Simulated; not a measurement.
# Cs4O8Li2V2, a composed functional: a self-consistent calculation at fixed positions

Program: an electronic-structure code (development build), plane waves with its own PAW datasets. The cell is a slab in vacuum. It was generated, and needn't be a real material.

## Input

Lengths are in Å, energies in eV and positions fractional. Keys for the starting density, mixing and convergence are left out.

```yaml
crystal:
  lattice:
    - [6.117726, 0.0, 0.0]
    - [-2.627811, -10.588404, 0.0]
    - [0.0, 0.0, 21.59444191]
  atoms:
    - { symbol: Cs, position: [0.310294, 0.419199, 0.6063802] }
    - { symbol: Cs, position: [0.379887, 0.561644, 0.39361981] }
    - { symbol: O, position: [0.431669, 0.66705, 0.5338935] }
    - { symbol: O, position: [0.176259, 0.143816, 0.52405915] }
    - { symbol: O, position: [0.293854, 0.871686, 0.47755531] }
    - { symbol: O, position: [0.490885, 0.3064, 0.4460577] }
    - { symbol: O, position: [0.767017, 0.86861, 0.47670759] }
    - { symbol: O, position: [0.012879, 0.313566, 0.44216131] }
    - { symbol: Li, position: [0.084401, 0.962642, 0.47056259] }
    - { symbol: Li, position: [0.770414, 0.349325, 0.40194158] }
    - { symbol: Cs, position: [0.904245, 0.600239, 0.50609112] }
    - { symbol: Cs, position: [0.698036, 0.197503, 0.55664678] }
    - { symbol: O, position: [0.54821, 0.911608, 0.59297209] }
    - { symbol: O, position: [0.145956, 0.083232, 0.39916853] }
    - { symbol: V, position: [0.517937, 0.829359, 0.51699263] }
    - { symbol: V, position: [0.211854, 0.219603, 0.45350693] }
kpoints:
  mp_grid: { grid: [3, 2, 1], shift: [0.5, 0.5, 0.0] }
magnetization:
  spin_polarized: false
scf:
  occupations: { method: fermi_dirac }
  lower_state_search: "off"
hamiltonian:
  pseudopotentials: { kind: paw }
  xc: { exchange: rpw86, correlation: lda }
efield:
  axis: 3
  dipole_correction: true
  amplitude: 0.009
basis:
  ecutwfc: 420
```

## Result

- Free energy: -34153.0175 eV per cell, -2134.5636 eV per atom (its zero depends on the PAW datasets)
- Energy extrapolated to zero smearing: -34152.9740 eV per cell
- Valence electrons: 116
- k-points at the start of the run: 3
- Spin: not polarised

Electrons near each atom are the smooth valence density's integral over a sphere (radii in Å: Cs 1.40, O 0.95, Li 1.40, V 1.40). The spheres may overlap, only waves up to 11 Å⁻¹ are summed, and the values aren't ionic charges.

| Atom | Electrons |
|---|---|
| Cs 1 | 6.65 |
| Cs 2 | 6.66 |
| O 3 | 5.67 |
| O 4 | 5.66 |
| O 5 | 5.66 |
| O 6 | 5.70 |
| O 7 | 5.68 |
| O 8 | 5.69 |
| Li 9 | 3.57 |
| Li 10 | 3.21 |
| Cs 11 | 6.66 |
| Cs 12 | 6.66 |
| O 13 | 5.52 |
| O 14 | 5.53 |
| V 15 | 14.03 |
| V 16 | 14.01 |

Long-wave Fourier components of the smooth valence density, as its integral over the cell times exp(-iG·r), in electrons:

| h k l | d, Å | Re | Im |
|---|---|---|---|
| 0 0 1 | 21.594 | -106 | -5.13 |
| 0 0 2 | 10.797 | 80.0 | 9.03 |
| 0 1 0 | 10.588 | 6.80 | -8.12 |
| 0 1 1 | 9.507 | -13.9 | 7.23 |
| 0 1 -1 | 9.507 | -2.07 | 4.79 |
| 0 1 2 | 7.560 | 22.0 | -2.38 |
| 0 1 -2 | 7.560 | -0.81 | 1.64 |
| 0 0 3 | 7.198 | -48.3 | -10.9 |
| 0 1 3 | 5.953 | -28.0 | -4.92 |
| 0 1 -3 | 5.953 | 3.28 | -9.09 |
| 1 0 0 | 5.938 | -15.6 | -20.3 |
| 1 -1 0 | 5.810 | 13.4 | 19.6 |
| 1 0 1 | 5.725 | 7.62 | 9.94 |
| 1 0 -1 | 5.725 | 19.7 | 25.0 |

This state isn't known to be the ground state.
